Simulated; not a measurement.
# Ba2Hg2Ge2S8, a composed functional: a self-consistent calculation at fixed positions

Program: an electronic-structure code (development build), plane waves with its own PAW datasets. The cell is a known structure type with other elements put in, at an estimated volume. It was generated, and needn't be a real material.

## Input

Lengths are in Å, energies in eV and positions fractional. Keys for the starting density, mixing and convergence are left out.

```yaml
crystal:
  lattice:
    - [-10.733322, 0.0, 0.0]
    - [0.0, -5.260806, 3.18743]
    - [0.0, 5.260806, 3.18743]
  atoms:
    - { symbol: Ba, position: [0.0, 0.99968, 0.99968] }
    - { symbol: Ba, position: [0.5, 0.99968, 0.99968] }
    - { symbol: Hg, position: [0.75, 0.60214, 0.26426] }
    - { symbol: Hg, position: [0.25, 0.26426, 0.60214] }
    - { symbol: Ge, position: [0.75, 0.26324, 0.69656] }
    - { symbol: Ge, position: [0.25, 0.69656, 0.26324] }
    - { symbol: S, position: [0.41699, 0.92513, 0.46627] }
    - { symbol: S, position: [0.58301, 0.46627, 0.92513] }
    - { symbol: S, position: [0.08301, 0.92513, 0.46627] }
    - { symbol: S, position: [0.91699, 0.46627, 0.92513] }
    - { symbol: S, position: [0.75, 0.89248, 0.69392] }
    - { symbol: S, position: [0.25, 0.69392, 0.89248] }
    - { symbol: S, position: [0.75, 0.18434, 0.30746] }
    - { symbol: S, position: [0.25, 0.30746, 0.18434] }
kpoints:
  mp_grid: { grid: [2, 4, 4], shift: [0.0, 0.0, 0.0] }
magnetization:
  spin_polarized: false
scf:
  occupations: { method: fermi_dirac }
  lower_state_search: "off"
hamiltonian:
  pseudopotentials: { kind: paw }
  xc:
    exchange: { pbe: { weight: 1.0, kappa: 1.103, mu: 0.2696 } }
    correlation: { pbe: { weight: 1.0, beta: 0.0361 } }
basis:
  ecutwfc: 420
```

## Result

- Free energy: -55931.5436 eV per cell, -3995.1103 eV per atom (its zero depends on the PAW datasets)
- Energy extrapolated to zero smearing: -55931.5436 eV per cell
- Valence electrons: 136
- k-points at the start of the run: 14
- Spin: not polarised

Electrons near each atom are the smooth valence density's integral over a sphere (radii in Å: Ba 1.40, Hg 1.40, Ge 1.40, S 1.32). The spheres may overlap, only waves up to 11 Å⁻¹ are summed, and the values aren't ionic charges.

| Atom | Electrons |
|---|---|
| Ba 1 | 7.36 |
| Ba 2 | 7.36 |
| Hg 3 | 18.64 |
| Hg 4 | 18.64 |
| Ge 5 | 13.29 |
| Ge 6 | 13.29 |
| S 7 | 5.37 |
| S 8 | 5.37 |
| S 9 | 5.37 |
| S 10 | 5.37 |
| S 11 | 5.44 |
| S 12 | 5.44 |
| S 13 | 5.40 |
| S 14 | 5.40 |

Long-wave Fourier components of the smooth valence density, as its integral over the cell times exp(-iG·r), in electrons:

| h k l | d, Å | Re | Im |
|---|---|---|---|
| 0 0 1 | 5.452 | -4.97 | -6.43 |
| 0 1 0 | 5.452 | -4.97 | -6.43 |
| 2 0 0 | 5.367 | -53.8 | 0.00 |
| 0 1 -1 | 5.261 | -34.7 | 0.00 |
| 1 0 1 | 4.861 | -0.78 | 8.70 |
| 1 0 -1 | 4.861 | 0.78 | 8.70 |
| 1 1 0 | 4.861 | 0.78 | -8.70 |
| 1 -1 0 | 4.861 | -0.78 | -8.70 |
| 1 1 -1 | 4.724 | 18.0 | 0.00 |
| 1 -1 1 | 4.724 | -18.0 | 0.00 |
| 2 0 1 | 3.825 | 25.3 | 8.46 |
| 2 0 -1 | 3.825 | 25.3 | -8.46 |
| 2 1 0 | 3.825 | 25.3 | 8.46 |
| 2 -1 0 | 3.825 | 25.3 | -8.46 |

This state isn't known to be the ground state.
